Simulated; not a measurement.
# UCO5, a composed functional: a self-consistent calculation at fixed positions

Program: an electronic-structure code (development build), plane waves with its own PAW datasets. The cell matches entry 9004535 of the Crystallography Open Database, at 1.000 times its volume per atom.

## Input

Lengths are in Å, energies in eV and positions fractional. Keys for the starting density, mixing and convergence are left out.

```yaml
crystal:
  lattice:
    - [-2.42, 4.6365, 2.149]
    - [2.42, -4.6365, 2.149]
    - [2.42, 4.6365, -2.149]
  atoms:
    - { symbol: U, position: [0.0, 0.0, 0.0] }
    - { symbol: C, position: [0.3864, 0.8864, 0.5] }
    - { symbol: O, position: [0.8071, 0.9951, 0.812] }
    - { symbol: O, position: [0.1831, 0.9951, 0.188] }
    - { symbol: O, position: [0.5066, 0.7704, 0.2638] }
    - { symbol: O, position: [0.5066, 0.2428, 0.7362] }
    - { symbol: O, position: [0.0795, 0.5795, 0.5] }
kpoints:
  mp_grid: { grid: [5, 6, 4], shift: [0.5, 0.0, 0.5] }
magnetization:
  spin_polarized: false
scf:
  occupations: { method: fermi_dirac, width: 0.0288 }
  lower_state_search: standard
hamiltonian:
  pseudopotentials: { kind: paw }
  xc: { exchange: r2scan, correlation: pbe }
basis:
  ecutwfc: 500
```

## Result

- Free energy: -17196.0027 eV per cell, -2456.5718 eV per atom (its zero depends on the PAW datasets)
- Energy extrapolated to zero smearing: -17196.0027 eV per cell
- Valence electrons: 48
- k-points at the start of the run: 60
- Spin: not polarised

Electrons near each atom are the smooth valence density's integral over a sphere (radii in Å: U 1.40, C 1.06, O 0.95). The spheres may overlap, only waves up to 11 Å⁻¹ are summed, and the values aren't ionic charges.

| Atom | Electrons |
|---|---|
| U 1 | 12.19 |
| C 2 | 6.09 |
| O 3 | 5.93 |
| O 4 | 5.93 |
| O 5 | 6.06 |
| O 6 | 6.06 |
| O 7 | 5.99 |

Long-wave Fourier components of the smooth valence density, as the integral over the cell of the density times exp(-iG·r), in electrons:

| h k l | d, Å | Re | Im |
|---|---|---|---|
| 1 -1 1 | 4.636 | 20.1 | 0.00 |
| 0 0 1 | 4.291 | 3.48 | 0.00 |
| 1 -1 0 | 4.291 | 3.48 | 0.00 |
| 0 1 -1 | 3.900 | 3.93 | -3.55 |
| 1 0 0 | 3.900 | 3.93 | -3.55 |
| 0 1 0 | 3.214 | 13.6 | 3.82 |
| 1 0 -1 | 3.214 | 13.6 | 3.82 |
| 0 1 -2 | 2.641 | -3.13 | 2.84 |
| 1 0 1 | 2.641 | -3.13 | 2.84 |
| 1 -2 1 | 2.641 | -3.13 | -2.84 |
| 2 -1 0 | 2.641 | -3.13 | 2.84 |
| 1 -1 2 | 2.605 | -9.83 | 0.00 |
| 2 -2 1 | 2.605 | -9.83 | 0.00 |
| 1 -2 2 | 2.509 | -9.09 | 2.87 |

This state isn't known to be the ground state.
